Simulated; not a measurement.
# LuCd2Cs, PBE: a self-consistent calculation at fixed positions

Program: an electronic-structure code (development build), plane waves with its own PAW datasets. The cell is a known structure type with other elements put in, then strained and with its atoms displaced. It was generated, and needn't be a real material.

## Input

Lengths are in Å, energies in eV and positions fractional. Keys for the starting density, mixing and convergence are left out.

```yaml
crystal:
  lattice:
    - [2.092687, 3.498246, 0.020567]
    - [-2.138552, 3.524726, 0.020806]
    - [0.014832, -2.295428, 7.774835]
  atoms:
    - { symbol: Lu, position: [0.495695, 0.5305, 0.479474] }
    - { symbol: Cd, position: [0.202595, 0.267545, 0.681297] }
    - { symbol: Cd, position: [0.786627, 0.764616, 0.311078] }
    - { symbol: Cs, position: [0.006305, 0.997232, 0.001102] }
kpoints:
  mp_grid: { grid: [5, 5, 3], shift: [0.0, 0.5, 0.0] }
magnetization:
  spin_polarized: false
scf:
  occupations: { method: fermi_dirac }
  lower_state_search: "off"
hamiltonian:
  pseudopotentials: { kind: paw }
  xc: pbe
basis:
  ecutwfc: 420
```

## Result

- Free energy: -36909.8920 eV per cell, -9227.4730 eV per atom (its zero depends on the PAW datasets)
- Energy extrapolated to zero smearing: -36909.8523 eV per cell
- Valence electrons: 74
- k-points at the start of the run: 38
- Spin: not polarised

Electrons near each atom are the smooth valence density's integral over a sphere (radii in Å: Lu 1.40, Cd 1.40, Cs 1.40). The spheres may overlap, only waves up to 11 Å⁻¹ are summed, and the values aren't ionic charges.

| Atom | Electrons |
|---|---|
| Lu 1 | 23.03 |
| Cd 2 | 18.87 |
| Cd 3 | 19.00 |
| Cs 4 | 6.73 |

Long-wave Fourier components of the smooth valence density, as its integral over the cell times exp(-iG·r), in electrons:

| h k l | d, Å | Re | Im |
|---|---|---|---|
| 0 0 1 | 7.788 | -30.6 | -3.41 |
| 0 0 2 | 3.894 | 1.92 | 3.90 |
| 0 1 0 | 3.604 | -14.7 | 3.68 |
| 1 0 0 | 3.565 | -6.88 | -0.40 |
| 0 1 -1 | 3.473 | -5.22 | -2.41 |
| 1 1 -1 | 3.466 | -9.30 | 4.87 |
| 1 0 -1 | 3.438 | -6.79 | -2.29 |
| 1 1 0 | 3.373 | -6.22 | -1.21 |
| 0 1 1 | 3.101 | 45.8 | -2.98 |
| 1 0 1 | 3.075 | 41.5 | 3.79 |
| 1 1 -2 | 2.994 | 41.1 | -9.62 |
| 0 1 -2 | 2.865 | 6.55 | 4.52 |
| 1 0 -2 | 2.845 | 0.04 | 3.55 |
| 1 1 1 | 2.823 | 1.86 | -0.18 |

This state isn't known to be the ground state.
